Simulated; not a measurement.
# Hf2Hg2S2, PBE: a self-consistent calculation at fixed positions

Program: an electronic-structure code (development build), plane waves with its own PAW datasets. The cell is a known structure type with other elements put in, at an estimated volume. It was generated, and needn't be a real material.

## Input

Lengths are in Å, energies in eV and positions fractional. Keys for the starting density, mixing and convergence are left out.

```yaml
crystal:
  lattice:
    - [3.701164, 0.0, 0.0]
    - [0.0, 3.701164, 0.0]
    - [0.0, 0.0, 8.483109]
  atoms:
    - { symbol: Hf, position: [0.0, 0.5, 0.259] }
    - { symbol: Hf, position: [0.5, 0.0, 0.741] }
    - { symbol: Hg, position: [0.0, 0.0, 0.0] }
    - { symbol: Hg, position: [0.5, 0.5, 0.0] }
    - { symbol: S, position: [0.0, 0.5, 0.615] }
    - { symbol: S, position: [0.5, 0.0, 0.385] }
kpoints:
  mp_grid: { grid: [5, 5, 2], shift: [0.0, 0.0, 0.5] }
magnetization:
  spin_polarized: false
scf:
  occupations: { method: fermi_dirac, width: 0.0711 }
  lower_state_search: "off"
hamiltonian:
  pseudopotentials: { kind: paw }
  xc: pbe
basis:
  ecutwfc: 420
```

## Result

- Free energy: -60875.5683 eV per cell, -10145.9280 eV per atom (its zero depends on the PAW datasets)
- Energy extrapolated to zero smearing: -60875.5282 eV per cell
- Valence electrons: 104
- k-points at the start of the run: 6
- Spin: not polarised

Electrons near each atom are the smooth valence density's integral over a sphere (radii in Å: Hf 1.40, Hg 1.40, S 1.32). The spheres may overlap, only waves up to 11 Å⁻¹ are summed, and the values aren't ionic charges.

| Atom | Electrons |
|---|---|
| Hf 1 | 23.82 |
| Hf 2 | 23.82 |
| Hg 3 | 19.12 |
| Hg 4 | 19.12 |
| S 5 | 5.29 |
| S 6 | 5.29 |

Long-wave Fourier components of the smooth valence density, as its integral over the cell times exp(-iG·r), in electrons:

| h k l | d, Å | Re | Im |
|---|---|---|---|
| 0 0 1 | 8.483 | 26.5 | 0.00 |
| 0 0 2 | 4.242 | -9.14 | 0.00 |
| 0 1 1 | 3.392 | 0.00 | 33.0 |
| 0 1 -1 | 3.392 | 0.00 | -33.0 |
| 1 0 1 | 3.392 | 0.00 | -33.0 |
| 1 0 -1 | 3.392 | 0.00 | 33.0 |
| 0 0 3 | 2.828 | 31.6 | 0.00 |
| 0 1 2 | 2.789 | 0.00 | 0.88 |
| 0 1 -2 | 2.789 | 0.00 | -0.88 |
| 1 0 2 | 2.789 | 0.00 | -0.88 |
| 1 0 -2 | 2.789 | 0.00 | 0.88 |
| 1 1 0 | 2.617 | -13.4 | 0.00 |
| 1 -1 0 | 2.617 | -13.4 | 0.00 |
| 1 1 1 | 2.501 | 25.2 | 0.00 |

This state isn't known to be the ground state.
